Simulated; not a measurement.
# LuRu2Si2, r2SCAN: a self-consistent calculation at fixed positions

Program: an electronic-structure code (development build), plane waves with its own PAW datasets. The cell is disordered. It was generated, and needn't be a real material.

## Input

Lengths are in Å, energies in eV and positions fractional. Keys for the starting density, mixing and convergence are left out.

```yaml
crystal:
  lattice:
    - [4.626816, -0.330095, -0.372472]
    - [0.272064, 4.201048, 0.776301]
    - [0.370835, 0.521457, 4.601344]
  atoms:
    - { symbol: Lu, position: [0.292781, 0.81864, 0.175089] }
    - { symbol: Ru, position: [0.679157, 0.684713, 0.671437] }
    - { symbol: Ru, position: [0.737078, 0.281175, 0.22184] }
    - { symbol: Si, position: [0.17826, 0.556498, 0.751023] }
    - { symbol: Si, position: [0.908402, 0.139389, 0.773931] }
kpoints:
  mp_grid: { grid: [4, 5, 4], shift: [0.5, 0.5, 0.0] }
magnetization:
  spin_polarized: false
scf:
  occupations: { method: methfessel_paxton, width: 0.1044 }
  lower_state_search: "off"
hamiltonian:
  pseudopotentials: { kind: paw }
  xc: r2scan
basis:
  ecutwfc: 500
```

## Result

- Free energy: -27802.5724 eV per cell, -5560.5145 eV per atom (its zero depends on the PAW datasets)
- Energy extrapolated to zero smearing: -27802.5729 eV per cell
- Valence electrons: 65
- k-points at the start of the run: 40
- Spin: not polarised

Electrons near each atom are the smooth valence density's integral over a sphere (radii in Å: Lu 1.40, Ru 1.40, Si 1.40). The spheres may overlap, only waves up to 11 Å⁻¹ are summed, and the values aren't ionic charges.

| Atom | Electrons |
|---|---|
| Lu 1 | 23.04 |
| Ru 2 | 15.43 |
| Ru 3 | 15.09 |
| Si 4 | 3.93 |
| Si 5 | 3.95 |

Long-wave Fourier components of the smooth valence density, as its integral over the cell times exp(-iG·r), in electrons:

| h k l | d, Å | Re | Im |
|---|---|---|---|
| 1 0 0 | 4.652 | -9.12 | 3.44 |
| 0 0 1 | 4.439 | 5.92 | -15.1 |
| 0 1 0 | 4.090 | 0.62 | 16.5 |
| 0 1 1 | 3.579 | 1.65 | -8.51 |
| 1 0 -1 | 3.215 | 12.9 | -13.1 |
| 1 0 1 | 3.209 | -12.9 | -7.45 |
| 1 -1 0 | 3.102 | -17.6 | -3.11 |
| 1 1 0 | 3.042 | 17.5 | -18.9 |
| 1 -1 -1 | 2.862 | -6.67 | -32.7 |
| 1 1 1 | 2.812 | 5.28 | -26.5 |
| 0 1 -1 | 2.644 | 6.32 | 8.82 |
| 2 0 0 | 2.326 | -24.1 | 0.72 |
| 1 -1 1 | 2.311 | -15.7 | 24.0 |
| 1 1 -1 | 2.288 | 12.9 | 18.7 |

This state isn't known to be the ground state.
